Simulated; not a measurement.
# Ca2Ga2N2, PBE: a self-consistent calculation at fixed positions

Program: an electronic-structure code (development build), plane waves with its own PAW datasets. The cell is a crystal's, with a point defect. It was generated, and needn't be a real material.

## Input

Lengths are in Å, energies in eV and positions fractional. Keys for the starting density, mixing and convergence are left out.

```yaml
crystal:
  lattice:
    - [3.618926, -0.011153, -0.007952]
    - [-0.011153, 3.598634, 0.003394]
    - [-0.016835, 0.007186, 7.626169]
  atoms:
    - { symbol: Ca, position: [0.034108, 0.516049, 0.077873] }
    - { symbol: Ga, position: [0.489712, 0.987745, 0.92373] }
    - { symbol: Ca, position: [0.007344, 0.510951, 0.635857] }
    - { symbol: Ga, position: [0.486877, 0.016665, 0.361739] }
    - { symbol: "N", position: [0.056182, 0.533187, 0.337554] }
    - { symbol: "N", position: [0.481586, 0.00933, 0.706805] }
kpoints:
  mp_grid: { grid: [5, 5, 3], shift: [0.0, 0.5, 0.5] }
magnetization:
  spin_polarized: false
scf:
  occupations: { method: fermi_dirac }
  lower_state_search: "off"
hamiltonian:
  pseudopotentials: { kind: paw }
  xc: pbe
basis:
  ecutwfc: 420
```

## Result

- Free energy: -11967.2176 eV per cell, -1994.5363 eV per atom (its zero depends on the PAW datasets)
- Energy extrapolated to zero smearing: -11967.1765 eV per cell
- Valence electrons: 56
- k-points at the start of the run: 38
- Spin: not polarised

Electrons near each atom are the smooth valence density's integral over a sphere (radii in Å: Ca 1.40, Ga 1.40, N 1.02). The spheres may overlap, only waves up to 11 Å⁻¹ are summed, and the values aren't ionic charges.

| Atom | Electrons |
|---|---|
| Ca 1 | 9.01 |
| Ga 2 | 12.98 |
| Ca 3 | 8.60 |
| Ga 4 | 11.69 |
| N 5 | 4.71 |
| N 6 | 4.92 |

Long-wave Fourier components of the smooth valence density, as its integral over the cell times exp(-iG·r), in electrons:

| h k l | d, Å | Re | Im |
|---|---|---|---|
| 0 0 1 | 7.626 | 1.18 | -0.65 |
| 0 0 2 | 3.813 | 1.75 | 7.48 |
| 1 0 0 | 3.619 | -7.16 | -4.98 |
| 0 1 0 | 3.599 | 6.89 | 1.43 |
| 1 0 -1 | 3.275 | -0.59 | 1.72 |
| 1 0 1 | 3.264 | -3.33 | -2.17 |
| 0 1 1 | 3.257 | 1.69 | 3.38 |
| 0 1 -1 | 3.252 | 2.20 | -0.94 |
| 1 0 -2 | 2.631 | -0.79 | 20.0 |
| 0 1 2 | 2.620 | 0.53 | 20.5 |
| 1 0 2 | 2.619 | 0.65 | -19.9 |
| 0 1 -2 | 2.615 | -0.38 | -19.2 |
| 1 -1 0 | 2.560 | -32.0 | -1.06 |
| 1 1 0 | 2.544 | -31.3 | 2.51 |

This state isn't known to be the ground state.
